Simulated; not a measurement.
# Ag3Se3Ge3, a composed functional: a self-consistent calculation at fixed positions

Program: an electronic-structure code (development build), plane waves with its own PAW datasets. The cell is a known structure type with other elements put in, at an estimated volume. It was generated, and needn't be a real material.

## Input

Lengths are in Å, energies in eV and positions fractional. Keys for the starting density, mixing and convergence are left out.

```yaml
crystal:
  lattice:
    - [7.10011, 0.0, 0.0]
    - [-3.550055, 6.148876, 0.0]
    - [0.0, 0.0, 4.109373]
  atoms:
    - { symbol: Ag, position: [0.0, 0.0, 0.0] }
    - { symbol: Se, position: [0.5867, 0.0, 0.0] }
    - { symbol: Se, position: [0.4133, 0.4133, 0.0] }
    - { symbol: Se, position: [0.0, 0.5867, 0.0] }
    - { symbol: Ge, position: [0.2467, 0.0, 0.5] }
    - { symbol: Ge, position: [0.7533, 0.7533, 0.5] }
    - { symbol: Ge, position: [0.0, 0.2467, 0.5] }
    - { symbol: Ag, position: [0.3333, 0.6667, 0.5] }
    - { symbol: Ag, position: [0.6667, 0.3333, 0.5] }
kpoints:
  mp_grid: { grid: [3, 3, 5], shift: [0.0, 0.0, 0.0] }
magnetization:
  spin_polarized: false
scf:
  occupations: { method: gaussian, width: 0.1383 }
  lower_state_search: "off"
hamiltonian:
  pseudopotentials: { kind: paw }
  xc: { exchange: { pbe: 0.62, b88: 0.38 }, correlation: pbe }
basis:
  ecutwfc: 420
```

## Result

- Free energy: -52106.7212 eV per cell, -5789.6357 eV per atom (its zero depends on the PAW datasets)
- Energy extrapolated to zero smearing: -52106.6866 eV per cell
- Valence electrons: 147
- k-points at the start of the run: 12
- Spin: not polarised

Electrons near each atom are the smooth valence density's integral over a sphere (radii in Å: Ag 1.40, Se 1.40, Ge 1.40). The spheres may overlap, only waves up to 11 Å⁻¹ are summed, and the values aren't ionic charges.

| Atom | Electrons |
|---|---|
| Ag 1 | 18.17 |
| Se 2 | 14.83 |
| Se 3 | 14.83 |
| Se 4 | 14.83 |
| Ge 5 | 12.68 |
| Ge 6 | 12.68 |
| Ge 7 | 12.68 |
| Ag 8 | 18.04 |
| Ag 9 | 18.04 |

Long-wave Fourier components of the smooth valence density, as its integral over the cell times exp(-iG·r), in electrons:

| h k l | d, Å | Re | Im |
|---|---|---|---|
| 0 1 0 | 6.149 | 2.76 | 0.00 |
| 1 0 0 | 6.149 | 2.76 | 0.00 |
| 1 -1 0 | 6.149 | 2.74 | 0.00 |
| 0 0 1 | 4.109 | -10.1 | 0.00 |
| 1 1 0 | 3.550 | 17.2 | 2.55 |
| 1 -2 0 | 3.550 | 17.2 | 2.55 |
| 2 -1 0 | 3.550 | 17.2 | -2.55 |
| 0 1 1 | 3.417 | 8.37 | 0.00 |
| 0 1 -1 | 3.417 | 8.37 | 0.00 |
| 1 0 1 | 3.417 | 8.37 | 0.00 |
| 1 0 -1 | 3.417 | 8.37 | 0.00 |
| 1 -1 1 | 3.417 | 8.39 | 0.00 |
| 1 -1 -1 | 3.417 | 8.39 | 0.00 |
| 0 2 0 | 3.074 | 11.5 | 0.00 |

This state isn't known to be the ground state.
